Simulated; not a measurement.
# B4Cl6CO, a composed functional: a self-consistent calculation at fixed positions

Program: an electronic-structure code (development build), plane waves with its own PAW datasets. The cell is a crystal's, with a point defect. It was generated, and needn't be a real material.

## Input

Lengths are in Å, energies in eV and positions fractional. Keys for the starting density, mixing and convergence are left out.

```yaml
crystal:
  lattice:
    - [5.626126, 3.410733, 2.481848]
    - [-5.522922, 3.152235, 2.583353]
    - [-0.172264, -6.455942, 2.396368]
  atoms:
    - { symbol: B, position: [0.304912, 0.320422, 0.309414] }
    - { symbol: Cl, position: [0.297775, 0.31249, 0.048043] }
    - { symbol: B, position: [0.060776, 0.318943, 0.317063] }
    - { symbol: B, position: [0.317092, 0.054979, 0.313823] }
    - { symbol: C, position: [0.490844, 0.495486, 0.495186] }
    - { symbol: O, position: [0.649211, 0.654918, 0.651911] }
    - { symbol: Cl, position: [0.115365, 0.112251, 0.797948] }
    - { symbol: Cl, position: [0.804009, 0.117594, 0.128133] }
    - { symbol: B, position: [0.128859, 0.800407, 0.129093] }
    - { symbol: Cl, position: [0.542518, 0.534106, 0.08819] }
    - { symbol: Cl, position: [0.083192, 0.554357, 0.538213] }
    - { symbol: Cl, position: [0.55825, 0.100341, 0.555284] }
kpoints:
  mp_grid: { grid: [3, 3, 3], shift: [0.5, 0.0, 0.5] }
magnetization:
  spin_polarized: false
scf:
  occupations: { method: fermi_dirac }
  lower_state_search: "off"
hamiltonian:
  pseudopotentials: { kind: paw }
  xc: { exchange: r2scan, correlation: pbesol }
basis:
  ecutwfc: 500
```

## Result

- Free energy: -7957.9356 eV per cell, -663.1613 eV per atom (its zero depends on the PAW datasets)
- Energy extrapolated to zero smearing: -7957.8566 eV per cell
- Valence electrons: 64
- k-points at the start of the run: 14
- Spin: not polarised

Electrons near each atom are the smooth valence density's integral over a sphere (radii in Å: B 1.15, Cl 1.28, C 1.06, O 0.95). The spheres may overlap, only waves up to 11 Å⁻¹ are summed, and the values aren't ionic charges.

| Atom | Electrons |
|---|---|
| B 1 | 4.14 |
| Cl 2 | 7.86 |
| B 3 | 3.38 |
| B 4 | 3.16 |
| C 5 | 5.01 |
| O 6 | 5.95 |
| Cl 7 | 7.01 |
| Cl 8 | 6.45 |
| B 9 | 2.38 |
| Cl 10 | 6.62 |
| Cl 11 | 6.34 |
| Cl 12 | 6.35 |

Long-wave Fourier components of the smooth valence density, as its integral over the cell times exp(-iG·r), in electrons:

| h k l | d, Å | Re | Im |
|---|---|---|---|
| 0 1 0 | 5.950 | -5.67 | -11.4 |
| 1 0 0 | 5.943 | -5.95 | -5.76 |
| 0 0 1 | 5.838 | -2.74 | -3.95 |
| 1 0 -1 | 5.721 | 5.85 | -3.15 |
| 1 -1 0 | 5.569 | 12.9 | 3.24 |
| 0 1 -1 | 5.494 | 9.92 | -6.90 |
| 1 1 -1 | 4.129 | 2.83 | 1.51 |
| 1 -1 -1 | 4.119 | 8.28 | -0.08 |
| 1 -1 1 | 3.946 | 12.3 | 4.17 |
| 1 1 0 | 3.516 | -1.58 | 0.77 |
| 0 1 1 | 3.491 | -2.19 | -3.33 |
| 1 0 1 | 3.435 | -0.15 | -0.83 |
| 2 0 -1 | 3.364 | -18.4 | 4.19 |
| 1 0 -2 | 3.306 | -15.3 | -6.77 |

This state isn't known to be the ground state.
